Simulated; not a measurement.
# V2Cu2Li2O8, a composed functional: a self-consistent calculation at fixed positions

Program: an electronic-structure code (development build), plane waves with its own PAW datasets. The cell is disordered. It was generated, and needn't be a real material.

## Input

Lengths are in Å, energies in eV and positions fractional. Keys for the starting density, mixing and convergence are left out.

```yaml
crystal:
  lattice:
    - [5.007141, 0.093354, -0.386643]
    - [0.408526, 5.660164, -0.311102]
    - [-0.18452, 0.631985, 5.071045]
  atoms:
    - { symbol: V, position: [0.760313, 0.424018, 0.05164] }
    - { symbol: V, position: [0.242241, 0.773707, 0.599049] }
    - { symbol: Cu, position: [0.016893, 0.854744, 0.068935] }
    - { symbol: Cu, position: [0.464658, 0.15479, 0.395509] }
    - { symbol: Li, position: [0.726281, 0.747962, 0.42577] }
    - { symbol: Li, position: [0.547282, 0.039165, 0.891036] }
    - { symbol: O, position: [0.425569, 0.529738, 0.310261] }
    - { symbol: O, position: [0.636234, 0.426697, 0.610495] }
    - { symbol: O, position: [0.322948, 0.374363, 0.68499] }
    - { symbol: O, position: [0.113595, 0.154528, 0.677337] }
    - { symbol: O, position: [0.983428, 0.097401, 0.36813] }
    - { symbol: O, position: [0.105453, 0.477844, 0.357431] }
    - { symbol: O, position: [0.419693, 0.717567, 0.034867] }
    - { symbol: O, position: [0.173463, 0.194231, 0.005835] }
kpoints:
  mp_grid: { grid: [4, 3, 4], shift: [0.5, 0.0, 0.5] }
magnetization:
  spin_polarized: false
scf:
  occupations: { method: fermi_dirac }
  lower_state_search: "off"
hamiltonian:
  pseudopotentials: { kind: paw }
  xc: { exchange: { pbe: 0.7, rpbe: 0.3 }, correlation: lyp }
basis:
  ecutwfc: 420
```

## Result

- Free energy: -24018.3950 eV per cell, -1715.5996 eV per atom (its zero depends on the PAW datasets)
- Energy extrapolated to zero smearing: -24018.1902 eV per cell
- Valence electrons: 118
- k-points at the start of the run: 24
- Spin: not polarised

Electrons near each atom are the smooth valence density's integral over a sphere (radii in Å: V 1.40, Cu 1.40, Li 1.40, O 0.95). The spheres may overlap, only waves up to 11 Å⁻¹ are summed, and the values aren't ionic charges.

| Atom | Electrons |
|---|---|
| V 1 | 11.72 |
| V 2 | 11.90 |
| Cu 3 | 18.48 |
| Cu 4 | 18.50 |
| Li 5 | 3.08 |
| Li 6 | 3.05 |
| O 7 | 5.56 |
| O 8 | 5.53 |
| O 9 | 5.53 |
| O 10 | 5.50 |
| O 11 | 5.50 |
| O 12 | 5.50 |
| O 13 | 5.56 |
| O 14 | 5.50 |

Long-wave Fourier components of the smooth valence density, as its integral over the cell times exp(-iG·r), in electrons:

| h k l | d, Å | Re | Im |
|---|---|---|---|
| 0 1 0 | 5.641 | 3.45 | -6.32 |
| 0 0 1 | 5.067 | -3.74 | -15.7 |
| 1 0 0 | 4.966 | -0.26 | -19.1 |
| 1 1 0 | 3.933 | 15.8 | 5.16 |
| 0 1 1 | 3.924 | -0.72 | 11.9 |
| 1 0 -1 | 3.775 | 15.1 | 13.1 |
| 0 1 -1 | 3.632 | 1.54 | 17.4 |
| 1 -1 0 | 3.551 | 6.15 | -24.2 |
| 1 0 1 | 3.356 | 26.0 | 10.8 |
| 1 1 -1 | 3.167 | 0.76 | -12.0 |
| 1 -1 -1 | 3.108 | 14.5 | -3.89 |
| 1 1 1 | 3.050 | 19.5 | -6.50 |
| 0 2 0 | 2.821 | -8.67 | 3.34 |
| 1 -1 1 | 2.743 | 1.58 | -4.10 |

This state isn't known to be the ground state.
